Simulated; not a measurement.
# O6B2Sc2, PBE: a self-consistent calculation at fixed positions

Program: an electronic-structure code (development build), plane waves with its own PAW datasets. The cell is strained, with displaced atoms. It was generated, and needn't be a real material.

## Input

Lengths are in Å, energies in eV and positions fractional. Keys for the starting density, mixing and convergence are left out.

```yaml
crystal:
  lattice:
    - [4.828837, -0.00646, -0.039745]
    - [-2.420013, 4.094977, -0.011897]
    - [-2.458869, 1.32784, 4.965045]
  atoms:
    - { symbol: O, position: [0.976703, 0.779627, 0.733374] }
    - { symbol: O, position: [0.28176, 0.512094, 0.746347] }
    - { symbol: O, position: [0.547033, 0.043325, 0.747322] }
    - { symbol: O, position: [0.027656, 0.237318, 0.262317] }
    - { symbol: O, position: [0.766602, 0.553717, 0.253721] }
    - { symbol: O, position: [0.446997, 0.914942, 0.27516] }
    - { symbol: B, position: [0.230125, 0.724629, 0.780165] }
    - { symbol: B, position: [0.714214, 0.25633, 0.242791] }
    - { symbol: Sc, position: [0.997885, 0.956035, 0.034627] }
    - { symbol: Sc, position: [0.505872, 0.490082, 0.50598] }
kpoints:
  mp_grid: { grid: [5, 5, 4], shift: [0.0, 0.5, 0.5] }
magnetization:
  spin_polarized: false
scf:
  occupations: { method: fermi_dirac }
  lower_state_search: "off"
hamiltonian:
  pseudopotentials: { kind: paw }
  xc: pbe
basis:
  ecutwfc: 420
```

## Result

- Free energy: -8000.4355 eV per cell, -800.0436 eV per atom (its zero depends on the PAW datasets)
- Energy extrapolated to zero smearing: -8000.4355 eV per cell
- Valence electrons: 64
- k-points at the start of the run: 50
- Spin: not polarised

Electrons near each atom are the smooth valence density's integral over a sphere (radii in Å: O 0.95, B 1.15, Sc 1.40). The spheres may overlap, only waves up to 11 Å⁻¹ are summed, and the values aren't ionic charges.

| Atom | Electrons |
|---|---|
| O 1 | 6.01 |
| O 2 | 5.99 |
| O 3 | 5.82 |
| O 4 | 5.81 |
| O 5 | 6.02 |
| O 6 | 5.88 |
| B 7 | 5.92 |
| B 8 | 4.69 |
| Sc 9 | 10.09 |
| Sc 10 | 10.09 |

Long-wave Fourier components of the smooth valence density, as the integral over the cell of the density times exp(-iG·r), in electrons:

| h k l | d, Å | Re | Im |
|---|---|---|---|
| 0 0 1 | 4.955 | -1.97 | -1.32 |
| 1 -1 -1 | 4.016 | 0.03 | 0.52 |
| 1 0 0 | 3.977 | -0.25 | 0.05 |
| 0 1 0 | 3.961 | 0.21 | 4.86 |
| 1 0 -1 | 3.661 | 6.09 | 2.86 |
| 1 -1 0 | 3.622 | 5.87 | -1.51 |
| 0 1 1 | 3.561 | 5.95 | 0.88 |
| 1 -1 -2 | 2.781 | 19.4 | 1.52 |
| 0 1 -1 | 2.773 | 16.4 | 2.46 |
| 1 0 1 | 2.739 | 17.8 | -2.57 |
| 0 0 2 | 2.477 | -14.9 | -1.52 |
| 1 0 -2 | 2.443 | -1.10 | 3.31 |
| 2 -1 -1 | 2.414 | 0.25 | -0.04 |
| 1 -1 1 | 2.412 | -0.07 | -2.01 |

This state isn't known to be the ground state.
